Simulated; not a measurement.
# Cl4Re2, a composed functional: a self-consistent calculation at fixed positions

Program: an electronic-structure code (development build), plane waves with its own PAW datasets. The cell is a slab in vacuum. It was generated, and needn't be a real material.

## Input

Lengths are in Å, energies in eV and positions fractional. Keys for the starting density, mixing and convergence are left out.

```yaml
crystal:
  lattice:
    - [5.569602, 0.0, 0.0]
    - [0.035476, 5.65549, 0.0]
    - [0.0, 0.0, 21.12123337]
  atoms:
    - { symbol: Cl, position: [0.06989, 0.153673, 0.40269604] }
    - { symbol: Cl, position: [0.552565, 0.266632, 0.52107602] }
    - { symbol: Cl, position: [0.999228, 0.666001, 0.53572123] }
    - { symbol: Cl, position: [0.544694, 0.700463, 0.40243862] }
    - { symbol: Re, position: [0.79572, 0.438476, 0.58281607] }
    - { symbol: Re, position: [0.313664, 0.477151, 0.59756138] }
kpoints:
  mp_grid: { grid: [3, 3, 1], shift: [0.5, 0.5, 0.0] }
magnetization:
  spin_polarized: false
scf:
  occupations: { method: methfessel_paxton, width: 0.0268 }
  lower_state_search: "off"
hamiltonian:
  pseudopotentials: { kind: paw }
  xc: { exchange: slater, correlation: lyp }
efield:
  axis: 3
  dipole_correction: true
  amplitude: -0.259
basis:
  ecutwfc: 420
```

## Result

- Free energy: -25110.0323 eV per cell, -4185.0054 eV per atom (its zero depends on the PAW datasets)
- Energy extrapolated to zero smearing: -25110.0316 eV per cell
- Valence electrons: 58
- k-points at the start of the run: 5
- Spin: not polarised

Electrons near each atom are the smooth valence density's integral over a sphere (radii in Å: Cl 1.28, Re 1.40). The spheres may overlap, only waves up to 11 Å⁻¹ are summed, and the values aren't ionic charges.

| Atom | Electrons |
|---|---|
| Cl 1 | 5.83 |
| Cl 2 | 6.31 |
| Cl 3 | 6.54 |
| Cl 4 | 5.83 |
| Re 5 | 14.05 |
| Re 6 | 13.30 |

Long-wave Fourier components of the smooth valence density, as its integral over the cell times exp(-iG·r), in electrons:

| h k l | d, Å | Re | Im |
|---|---|---|---|
| 0 0 1 | 21.121 | -49.7 | 10.3 |
| 0 0 2 | 10.561 | 28.6 | -17.5 |
| 0 0 3 | 7.040 | -3.64 | 20.1 |
| 0 1 0 | 5.655 | -25.6 | -6.43 |
| 1 0 0 | 5.569 | -1.34 | 1.48 |
| 0 1 1 | 5.463 | 25.2 | -8.53 |
| 0 1 -1 | 5.463 | 18.4 | 19.8 |
| 1 0 1 | 5.385 | 0.83 | -2.35 |
| 1 0 -1 | 5.385 | 1.06 | -1.75 |
| 0 0 4 | 5.280 | -15.7 | -18.0 |
| 0 1 2 | 4.986 | -17.4 | 19.5 |
| 0 1 -2 | 4.986 | -6.37 | -26.5 |
| 1 0 2 | 4.926 | 0.74 | 3.54 |
| 1 0 -2 | 4.926 | -0.82 | 3.16 |

This state isn't known to be the ground state.
